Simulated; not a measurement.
# Bi4Pd2O8, r2SCAN: a self-consistent calculation at fixed positions

Program: an electronic-structure code (development build), plane waves with its own PAW datasets. The cell matches entry 2002219 of the Crystallography Open Database, at 1.007 times its volume per atom.

## Input

Lengths are in Å, energies in eV and positions fractional. Keys for the starting density, mixing and convergence are left out.

```yaml
crystal:
  lattice:
    - [0.0, 0.0, 5.922247]
    - [4.321166, -4.321166, 2.961124]
    - [4.321166, 4.321166, -2.961124]
  atoms:
    - { symbol: Bi, position: [0.3222, 0.8556, 0.5] }
    - { symbol: Bi, position: [0.1778, 0.5, 0.8556] }
    - { symbol: Bi, position: [0.6778, 0.1444, 0.5] }
    - { symbol: Bi, position: [0.8222, 0.5, 0.1444] }
    - { symbol: Pd, position: [0.1699, 0.0, 0.0] }
    - { symbol: Pd, position: [0.6699, 0.0, 0.0] }
    - { symbol: O, position: [0.248, 0.112, 0.308] }
    - { symbol: O, position: [0.36, 0.692, 0.112] }
    - { symbol: O, position: [0.052, 0.888, 0.692] }
    - { symbol: O, position: [0.94, 0.308, 0.888] }
    - { symbol: O, position: [0.748, 0.692, 0.888] }
    - { symbol: O, position: [0.86, 0.888, 0.308] }
    - { symbol: O, position: [0.552, 0.308, 0.112] }
    - { symbol: O, position: [0.44, 0.112, 0.692] }
kpoints:
  mp_grid: { grid: [4, 3, 3], shift: [0.0, 0.5, 0.5] }
magnetization:
  spin_polarized: false
scf:
  occupations: { method: fermi_dirac }
  lower_state_search: "off"
hamiltonian:
  pseudopotentials: { kind: paw }
  xc: r2scan
basis:
  ecutwfc: 500
```

## Result

- Free energy: -68156.3816 eV per cell, -4868.3130 eV per atom (its zero depends on the PAW datasets)
- Energy extrapolated to zero smearing: -68156.3627 eV per cell
- Valence electrons: 144
- k-points at the start of the run: 14
- Spin: not polarised

Electrons near each atom are the smooth valence density's integral over a sphere (radii in Å: Bi 1.40, Pd 1.40, O 0.95). The spheres may overlap, only waves up to 11 Å⁻¹ are summed, and the values aren't ionic charges.

| Atom | Electrons |
|---|---|
| Bi 1 | 12.72 |
| Bi 2 | 12.72 |
| Bi 3 | 12.72 |
| Bi 4 | 12.72 |
| Pd 5 | 17.73 |
| Pd 6 | 17.73 |
| O 7 | 5.69 |
| O 8 | 5.69 |
| O 9 | 5.69 |
| O 10 | 5.69 |
| O 11 | 5.69 |
| O 12 | 5.69 |
| O 13 | 5.69 |
| O 14 | 5.69 |

Long-wave Fourier components of the smooth valence density, as the integral over the cell of the density times exp(-iG·r), in electrons:

| h k l | d, Å | Re | Im |
|---|---|---|---|
| 0 0 1 | 6.111 | 31.8 | 0.00 |
| 0 1 0 | 6.111 | 31.8 | 0.00 |
| 0 1 1 | 4.321 | -8.45 | 0.00 |
| 0 1 -1 | 4.321 | -8.45 | 0.00 |
| 1 0 1 | 3.237 | 16.9 | 9.81 |
| 1 1 1 | 3.237 | -16.9 | -9.81 |
| 1 -1 0 | 3.237 | -16.9 | -9.81 |
| 1 -1 -1 | 3.237 | 16.9 | 9.81 |
| 1 0 -2 | 3.237 | -16.9 | -9.81 |
| 1 1 -2 | 3.237 | 16.9 | 9.81 |
| 1 2 0 | 3.237 | 16.9 | 9.81 |
| 1 2 -1 | 3.237 | -16.9 | -9.81 |
| 0 0 2 | 3.055 | 24.9 | 0.00 |
| 0 2 0 | 3.055 | 24.9 | 0.00 |

This state isn't known to be the ground state.
